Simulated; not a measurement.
# Ho10Zn4Sn2, PBE: a self-consistent calculation at fixed positions

Program: an electronic-structure code (development build), plane waves with its own PAW datasets. The cell is a known structure type with other elements put in, at an estimated volume. It was generated, and needn't be a real material.

## Input

Lengths are in Å, energies in eV and positions fractional. Keys for the starting density, mixing and convergence are left out.

```yaml
crystal:
  lattice:
    - [0.0, 7.820053, 0.0]
    - [7.820053, 0.0, 0.0]
    - [3.910026, 3.910026, -6.730108]
  atoms:
    - { symbol: Ho, position: [0.31538, 0.81538, 0.70294] }
    - { symbol: Ho, position: [0.81538, 0.98168, 0.70294] }
    - { symbol: Ho, position: [0.98168, 0.48168, 0.70294] }
    - { symbol: Ho, position: [0.48168, 0.31538, 0.70294] }
    - { symbol: Ho, position: [0.18462, 0.01832, 0.29706] }
    - { symbol: Ho, position: [0.68462, 0.18462, 0.29706] }
    - { symbol: Ho, position: [0.51832, 0.68462, 0.29706] }
    - { symbol: Ho, position: [0.01832, 0.51832, 0.29706] }
    - { symbol: Ho, position: [0.0, 0.0, 0.0] }
    - { symbol: Ho, position: [0.5, 0.5, 0.0] }
    - { symbol: Zn, position: [0.62383, 0.12383, 0.0] }
    - { symbol: Zn, position: [0.12383, 0.37617, 0.0] }
    - { symbol: Zn, position: [0.37617, 0.87617, 0.0] }
    - { symbol: Zn, position: [0.87617, 0.62383, 0.0] }
    - { symbol: Sn, position: [0.25, 0.25, 0.5] }
    - { symbol: Sn, position: [0.75, 0.75, 0.5] }
kpoints:
  mp_grid: { grid: [3, 3, 3], shift: [0.0, 0.0, 0.0] }
magnetization:
  spin_polarized: false
scf:
  occupations: { method: fermi_dirac }
  lower_state_search: "off"
hamiltonian:
  pseudopotentials: { kind: paw }
  xc: pbe
basis:
  ecutwfc: 420
```

## Result

- Free energy: -138501.4027 eV per cell, -8656.3377 eV per atom (its zero depends on the PAW datasets)
- Energy extrapolated to zero smearing: -138498.1068 eV per cell
- Valence electrons: 286
- k-points at the start of the run: 6
- Spin: not polarised

Electrons near each atom are the smooth valence density's integral over a sphere (radii in Å: Ho 1.40, Zn 1.40, Sn 1.40). The spheres may overlap, only waves up to 11 Å⁻¹ are summed, and the values aren't ionic charges.

| Atom | Electrons |
|---|---|
| Ho 1 | 18.97 |
| Ho 2 | 18.97 |
| Ho 3 | 18.97 |
| Ho 4 | 18.97 |
| Ho 5 | 18.97 |
| Ho 6 | 18.97 |
| Ho 7 | 18.97 |
| Ho 8 | 18.97 |
| Ho 9 | 18.98 |
| Ho 10 | 18.98 |
| Zn 11 | 11.33 |
| Zn 12 | 11.33 |
| Zn 13 | 11.33 |
| Zn 14 | 11.33 |
| Sn 15 | 12.43 |
| Sn 16 | 12.43 |

Long-wave Fourier components of the smooth valence density, as its integral over the cell times exp(-iG·r), in electrons:

| h k l | d, Å | Re | Im |
|---|---|---|---|
| 0 0 1 | 6.730 | 13.3 | 0.00 |
| 1 1 1 | 5.530 | 1.98 | 0.00 |
| 1 -1 0 | 5.530 | 1.98 | 0.00 |
| 1 1 0 | 4.272 | 1.20 | 0.00 |
| 1 -1 1 | 4.272 | 1.20 | 0.00 |
| 1 1 2 | 4.272 | 1.20 | 0.00 |
| 1 -1 -1 | 4.272 | 1.20 | 0.00 |
| 0 2 1 | 3.910 | -11.4 | 0.00 |
| 2 0 1 | 3.910 | -11.4 | 0.00 |
| 1 2 1 | 3.385 | -27.0 | 0.00 |
| 1 2 2 | 3.385 | -27.0 | 0.00 |
| 2 1 1 | 3.385 | 27.0 | 0.00 |
| 2 1 2 | 3.385 | 27.0 | 0.00 |
| 1 -2 0 | 3.385 | 27.0 | 0.00 |

This state isn't known to be the ground state.
